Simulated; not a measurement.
# O8Fe4Mn2, a composed functional: a self-consistent calculation at fixed positions

Program: an electronic-structure code (development build), plane waves with its own PAW datasets. The cell is strained, with displaced atoms. It was generated, and needn't be a real material.

## Input

Lengths are in Å, energies in eV and positions fractional. Keys for the starting density, mixing and convergence are left out.

```yaml
crystal:
  lattice:
    - [0.135166, 4.070154, 4.204287]
    - [4.234718, 0.101511, 4.237942]
    - [4.28704, 4.156131, 0.049189]
  atoms:
    - { symbol: O, position: [0.272307, 0.244611, 0.253239] }
    - { symbol: O, position: [0.337117, 0.705708, 0.740048] }
    - { symbol: O, position: [0.256326, 0.264563, 0.717904] }
    - { symbol: O, position: [0.735257, 0.312086, 0.710936] }
    - { symbol: O, position: [0.733478, 0.269685, 0.241948] }
    - { symbol: O, position: [0.696291, 0.777715, 0.758988] }
    - { symbol: O, position: [0.230802, 0.704319, 0.285491] }
    - { symbol: O, position: [0.710659, 0.702244, 0.3391] }
    - { symbol: Fe, position: [0.481417, 0.503261, 0.49363] }
    - { symbol: Fe, position: [0.994362, 0.495348, 0.510959] }
    - { symbol: Fe, position: [0.471541, 0.544112, 0.990993] }
    - { symbol: Fe, position: [0.48375, 0.988659, 0.514837] }
    - { symbol: Mn, position: [0.110455, 0.173672, 0.107113] }
    - { symbol: Mn, position: [0.890475, 0.870191, 0.851521] }
kpoints:
  mp_grid: { grid: [4, 4, 4], shift: [0.0, 0.0, 0.5] }
magnetization:
  spin_polarized: false
scf:
  occupations: { method: fermi_dirac, width: 0.0316 }
  lower_state_search: "off"
hamiltonian:
  pseudopotentials: { kind: paw }
  xc:
    exchange: { pbe: { weight: 1.0, kappa: 1.257, mu: 0.2151 } }
    correlation: lyp
basis:
  ecutwfc: 420
```

## Result

- Free energy: -30278.2530 eV per cell, -2162.7324 eV per atom (its zero depends on the PAW datasets)
- Energy extrapolated to zero smearing: -30278.2174 eV per cell
- Valence electrons: 142
- k-points at the start of the run: 32
- Spin: not polarised

Electrons near each atom are the smooth valence density's integral over a sphere (radii in Å: O 0.95, Fe 1.40, Mn 1.40). The spheres may overlap, only waves up to 11 Å⁻¹ are summed, and the values aren't ionic charges.

| Atom | Electrons |
|---|---|
| O 1 | 5.69 |
| O 2 | 5.91 |
| O 3 | 5.76 |
| O 4 | 5.70 |
| O 5 | 5.71 |
| O 6 | 5.74 |
| O 7 | 5.73 |
| O 8 | 5.73 |
| Fe 9 | 16.87 |
| Fe 10 | 16.73 |
| Fe 11 | 17.08 |
| Fe 12 | 16.70 |
| Mn 13 | 15.20 |
| Mn 14 | 14.44 |

Long-wave Fourier components of the smooth valence density, as the integral over the cell of the density times exp(-iG·r), in electrons:

| h k l | d, Å | Re | Im |
|---|---|---|---|
| 1 1 1 | 4.901 | 12.3 | -1.21 |
| 0 0 1 | 4.826 | -16.2 | 5.35 |
| 0 1 0 | 4.741 | -19.0 | 2.30 |
| 1 0 0 | 4.692 | -14.7 | -4.53 |
| 1 1 0 | 4.196 | -1.65 | -6.12 |
| 0 1 1 | 4.189 | -3.93 | 1.55 |
| 1 0 1 | 4.059 | 1.60 | -4.32 |
| 1 2 1 | 2.994 | -20.0 | 7.59 |
| 1 1 2 | 2.984 | -21.2 | -1.36 |
| 1 0 -1 | 2.936 | 21.5 | 0.00 |
| 2 1 1 | 2.922 | -21.9 | -4.52 |
| 0 1 -1 | 2.913 | 22.8 | -4.75 |
| 1 -1 0 | 2.851 | 19.2 | 10.9 |
| 1 2 2 | 2.567 | -25.1 | 0.10 |

This state isn't known to be the ground state. Spin polarisation was switched off, and a magnetic state may lie much lower.
